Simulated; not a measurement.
# Ce4Pt4Ge4, PBE: a self-consistent calculation at fixed positions

Program: an electronic-structure code (development build), plane waves with its own PAW datasets. The cell is a known structure type with other elements put in, then strained and with its atoms displaced. It was generated, and needn't be a real material.

## Input

Lengths are in Å, energies in eV and positions fractional. Keys for the starting density, mixing and convergence are left out.

```yaml
crystal:
  lattice:
    - [7.056172, 0.085017, -0.156121]
    - [0.052942, 4.456287, 0.157815]
    - [-0.165424, 0.268528, 7.701014]
  atoms:
    - { symbol: Ce, position: [0.005283, 0.247038, 0.698858] }
    - { symbol: Ce, position: [0.483367, 0.744825, 0.20365] }
    - { symbol: Ce, position: [0.518332, 0.251105, 0.800831] }
    - { symbol: Ce, position: [0.995201, 0.747178, 0.306898] }
    - { symbol: Pt, position: [0.292951, 0.242364, 0.410661] }
    - { symbol: Pt, position: [0.200426, 0.746994, 0.913434] }
    - { symbol: Pt, position: [0.803424, 0.238553, 0.095249] }
    - { symbol: Pt, position: [0.684328, 0.745561, 0.585769] }
    - { symbol: Ge, position: [0.191368, 0.259787, 0.086535] }
    - { symbol: Ge, position: [0.313647, 0.761215, 0.588931] }
    - { symbol: Ge, position: [0.689447, 0.254333, 0.412408] }
    - { symbol: Ge, position: [0.81665, 0.746611, 0.905867] }
kpoints:
  mp_grid: { grid: [3, 4, 3], shift: [0.5, 0.5, 0.5] }
magnetization:
  spin_polarized: false
scf:
  occupations: { method: fermi_dirac }
  lower_state_search: "off"
hamiltonian:
  pseudopotentials: { kind: paw }
  xc: pbe
basis:
  ecutwfc: 420
```

## Result

- Free energy: -93586.5426 eV per cell, -7798.8785 eV per atom (its zero depends on the PAW datasets)
- Energy extrapolated to zero smearing: -93586.2352 eV per cell
- Valence electrons: 176
- k-points at the start of the run: 18
- Spin: not polarised

Electrons near each atom are the smooth valence density's integral over a sphere (radii in Å: Ce 1.40, Pt 1.40, Ge 1.40). The spheres may overlap, only waves up to 11 Å⁻¹ are summed, and the values aren't ionic charges.

| Atom | Electrons |
|---|---|
| Ce 1 | 9.42 |
| Ce 2 | 9.40 |
| Ce 3 | 9.41 |
| Ce 4 | 9.42 |
| Pt 5 | 17.12 |
| Pt 6 | 17.12 |
| Pt 7 | 17.09 |
| Pt 8 | 17.14 |
| Ge 9 | 13.17 |
| Ge 10 | 13.21 |
| Ge 11 | 13.17 |
| Ge 12 | 13.11 |

Long-wave Fourier components of the smooth valence density, as its integral over the cell times exp(-iG·r), in electrons:

| h k l | d, Å | Re | Im |
|---|---|---|---|
| 0 0 1 | 7.681 | -1.23 | -0.42 |
| 1 0 0 | 7.049 | -0.34 | -0.98 |
| 1 0 -1 | 5.314 | 22.6 | 0.21 |
| 1 0 1 | 5.081 | 20.7 | -1.47 |
| 0 1 0 | 4.447 | 0.28 | 0.04 |
| 0 1 1 | 3.973 | -27.6 | -0.37 |
| 0 0 2 | 3.840 | 21.1 | 0.71 |
| 1 1 0 | 3.806 | 1.25 | -2.11 |
| 0 1 -1 | 3.735 | 25.9 | -0.31 |
| 1 -1 0 | 3.717 | -1.22 | 1.34 |
| 2 0 0 | 3.525 | -45.7 | -1.37 |
| 1 1 1 | 3.461 | 7.81 | 4.22 |
| 1 -1 -1 | 3.461 | -7.83 | 0.97 |
| 1 0 -2 | 3.438 | -6.09 | -3.57 |

This state isn't known to be the ground state.
